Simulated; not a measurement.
# F6IrCs, PBE: a self-consistent calculation at fixed positions

Program: an electronic-structure code (development build), plane waves with its own PAW datasets. The cell is a known structure type with other elements put in, at an estimated volume. It was generated, and needn't be a real material.

## Input

Lengths are in Å, energies in eV and positions fractional. Keys for the starting density, mixing and convergence are left out.

```yaml
crystal:
  lattice:
    - [3.993419, 2.305606, 2.759573]
    - [-3.993419, 2.305606, 2.759573]
    - [0.0, -4.611201, 2.759573]
  atoms:
    - { symbol: F, position: [0.1926, 0.9201, 0.2905] }
    - { symbol: F, position: [0.2905, 0.1926, 0.9201] }
    - { symbol: F, position: [0.9201, 0.2905, 0.1926] }
    - { symbol: F, position: [0.8074, 0.0799, 0.7095] }
    - { symbol: F, position: [0.7095, 0.8074, 0.0799] }
    - { symbol: F, position: [0.0799, 0.7095, 0.8074] }
    - { symbol: Ir, position: [0.0, 0.0, 0.0] }
    - { symbol: Cs, position: [0.5, 0.5, 0.5] }
kpoints:
  mp_grid: { grid: [4, 4, 4], shift: [0.0, 0.0, 0.0] }
magnetization:
  spin_polarized: false
scf:
  occupations: { method: methfessel_paxton, width: 0.0656 }
  lower_state_search: "off"
hamiltonian:
  pseudopotentials: { kind: paw }
  xc: pbe
basis:
  ecutwfc: 420
```

## Result

- Free energy: -22455.0314 eV per cell, -2806.8789 eV per atom (its zero depends on the PAW datasets)
- Energy extrapolated to zero smearing: -22455.0283 eV per cell
- Valence electrons: 68
- k-points at the start of the run: 14
- Spin: not polarised

Electrons near each atom are the smooth valence density's integral over a sphere (radii in Å: F 0.96, Ir 1.40, Cs 1.40). The spheres may overlap, only waves up to 11 Å⁻¹ are summed, and the values aren't ionic charges.

| Atom | Electrons |
|---|---|
| F 1 | 6.69 |
| F 2 | 6.69 |
| F 3 | 6.69 |
| F 4 | 6.69 |
| F 5 | 6.69 |
| F 6 | 6.69 |
| Ir 7 | 16.84 |
| Cs 8 | 6.68 |

Long-wave Fourier components of the smooth valence density, as its integral over the cell times exp(-iG·r), in electrons:

| h k l | d, Å | Re | Im |
|---|---|---|---|
| 1 0 0 | 5.308 | 20.3 | 0.00 |
| 0 0 1 | 5.308 | 20.3 | 0.00 |
| 0 1 0 | 5.308 | 20.3 | 0.00 |
| 1 -1 0 | 3.993 | 16.4 | 0.00 |
| 0 1 -1 | 3.993 | 16.4 | 0.00 |
| 1 0 -1 | 3.993 | 16.4 | 0.00 |
| 1 1 0 | 3.552 | 15.1 | 0.00 |
| 1 0 1 | 3.552 | 15.1 | 0.00 |
| 0 1 1 | 3.552 | 15.1 | 0.00 |
| 1 -1 1 | 3.191 | 12.4 | 0.00 |
| 1 -1 -1 | 3.191 | 12.4 | 0.00 |
| 1 1 -1 | 3.191 | 12.4 | 0.00 |
| 1 1 1 | 2.760 | -19.2 | 0.00 |
| 2 0 0 | 2.654 | -0.24 | 0.00 |

This state isn't known to be the ground state.
